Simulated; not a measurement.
# Ti2Se2, PBE +U: a self-consistent calculation at fixed positions

Program: an electronic-structure code (development build), plane waves with its own PAW datasets. The cell is a known structure type with other elements put in, at an estimated volume. It was generated, and needn't be a real material.

## Input

Lengths are in Å, energies in eV and positions fractional. Keys for the starting density, mixing and convergence are left out.

```yaml
crystal:
  lattice:
    - [2.99821882, 2.99821882, 0.0]
    - [-2.99821882, 2.99821882, 0.0]
    - [0.0, 0.0, 5.99643764]
  atoms:
    - { symbol: Ti, position: [0.0, 0.0, 0.0], spin: 2.0 }
    - { symbol: Ti, position: [0.5, 0.5, 0.5], spin: 2.0 }
    - { symbol: Se, position: [0.5, 0.0, 0.25] }
    - { symbol: Se, position: [0.0, 0.5, 0.75] }
kpoints:
  mp_grid: { grid: [4, 4, 3], shift: [0.5, 0.5, 0.0] }
magnetization:
  spin_polarized: true
scf:
  occupations: { method: gaussian, width: 0.0106 }
hamiltonian:
  pseudopotentials: { kind: paw }
  xc: pbe
  hubbard:
    projectors: all-electron-ortho-atomic
    sites: [{ species: Ti, l: d, u_eff: 5.02 }]
basis:
  ecutwfc: 420
```

## Result

- Free energy: -15935.5159 eV per cell, -3983.8790 eV per atom (its zero depends on the PAW datasets)
- Energy extrapolated to zero smearing: -15935.5159 eV per cell
- Valence electrons: 56
- k-points at the start of the run: 6
- Spin: collinear
- Total spin moment of the cell: about 4.0 μB

Electrons near each atom are the smooth valence density's integral over a sphere (radii in Å: Ti 1.40, Se 1.40). The spheres may overlap, only waves up to 11 Å⁻¹ are summed, and the values aren't ionic charges. The spin moments are the program's own, from other spheres that don't overlap.

| Atom | Electrons | Spin moment, μB |
|---|---|---|
| Ti 1 | 10.73 | 1.60 |
| Ti 2 | 10.73 | 1.60 |
| Se 3 | 15.31 | -0.03 |
| Se 4 | 15.31 | -0.03 |

Long-wave Fourier components of the smooth valence density, as its integral over the cell times exp(-iG·r), in electrons:

| h k l | d, Å | Re | Im |
|---|---|---|---|
| 0 1 1 | 3.462 | 16.0 | -24.0 |
| 0 1 -1 | 3.462 | 16.0 | 24.0 |
| 1 0 1 | 3.462 | 16.0 | 24.0 |
| 1 0 -1 | 3.462 | 16.0 | -24.0 |
| 0 0 2 | 2.998 | -7.13 | 0.00 |
| 1 1 0 | 2.998 | -7.13 | 0.00 |
| 1 -1 0 | 2.998 | -7.13 | 0.00 |
| 0 2 0 | 2.120 | 27.0 | 0.00 |
| 1 1 2 | 2.120 | 27.0 | 0.00 |
| 1 1 -2 | 2.120 | 27.0 | 0.00 |
| 1 -1 2 | 2.120 | 27.0 | 0.00 |
| 1 -1 -2 | 2.120 | 27.0 | 0.00 |
| 2 0 0 | 2.120 | 27.0 | 0.00 |
| 0 1 3 | 1.808 | 8.59 | 13.8 |

This state isn't known to be the ground state.
